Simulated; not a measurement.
# HfCl5Rb2Rh, BLYP: a self-consistent calculation at fixed positions

Program: an electronic-structure code (development build), plane waves with its own PAW datasets. The cell is a crystal's, with a point defect. It was generated, and needn't be a real material.

## Input

Lengths are in Å, energies in eV and positions fractional. Keys for the starting density, mixing and convergence are left out.

```yaml
crystal:
  lattice:
    - [0.033637, 4.8805, 4.837112]
    - [4.863272, -0.003485, 4.874234]
    - [4.750002, 4.804352, 0.109785]
  atoms:
    - { symbol: Hf, position: [0.744694, 0.242704, 0.238759] }
    - { symbol: Cl, position: [0.23533, 0.743595, 0.228336] }
    - { symbol: Cl, position: [0.240729, 0.77359, 0.763412] }
    - { symbol: Cl, position: [0.763031, 0.243081, 0.76893] }
    - { symbol: Cl, position: [0.254093, 0.206503, 0.777373] }
    - { symbol: Cl, position: [0.737501, 0.785256, 0.238082] }
    - { symbol: Rb, position: [0.249025, 0.257937, 0.221158] }
    - { symbol: Rb, position: [0.766767, 0.727572, 0.75365] }
    - { symbol: Rh, position: [0.990506, 0.002288, 0.982674] }
kpoints:
  mp_grid: { grid: [3, 3, 4], shift: [0.5, 0.5, 0.0] }
magnetization:
  spin_polarized: false
scf:
  occupations: { method: fermi_dirac }
  lower_state_search: "off"
hamiltonian:
  pseudopotentials: { kind: paw }
  xc: blyp
total_charge: -2
basis:
  ecutwfc: 420
```

## Result

- Free energy: -34131.5176 eV per cell, -3792.3908 eV per atom (its zero depends on the PAW datasets)
- Energy extrapolated to zero smearing: -34131.4166 eV per cell
- Valence electrons: 98
- k-points at the start of the run: 19
- Spin: not polarised

Electrons near each atom are the smooth valence density's integral over a sphere (radii in Å: Hf 1.40, Cl 1.28, Rb 1.40, Rh 1.40). The spheres may overlap, only waves up to 11 Å⁻¹ are summed, and the values aren't ionic charges.

| Atom | Electrons |
|---|---|
| Hf 1 | 24.21 |
| Cl 2 | 6.36 |
| Cl 3 | 6.52 |
| Cl 4 | 6.50 |
| Cl 5 | 6.41 |
| Cl 6 | 6.41 |
| Rb 7 | 7.56 |
| Rb 8 | 7.56 |
| Rh 9 | 17.28 |

Long-wave Fourier components of the smooth valence density, as its integral over the cell times exp(-iG·r), in electrons:

| h k l | d, Å | Re | Im |
|---|---|---|---|
| 0 1 0 | 5.615 | 18.1 | -17.1 |
| 1 1 1 | 5.609 | 21.3 | -14.4 |
| 1 0 0 | 5.556 | 15.4 | 17.7 |
| 0 0 1 | 5.440 | 20.8 | -15.2 |
| 1 0 1 | 4.843 | 28.6 | 3.70 |
| 1 1 0 | 4.799 | 28.7 | 1.86 |
| 0 1 1 | 4.788 | -4.18 | -1.45 |
| 1 2 1 | 3.443 | -0.99 | 0.86 |
| 2 1 1 | 3.436 | 27.5 | 4.96 |
| 1 -1 0 | 3.434 | -2.08 | -0.11 |
| 0 1 -1 | 3.383 | 28.0 | -3.38 |
| 1 1 2 | 3.377 | -1.22 | 0.41 |
| 1 0 -1 | 3.338 | -1.72 | -2.07 |
| 2 0 1 | 2.933 | 2.89 | 15.9 |

This state isn't known to be the ground state.
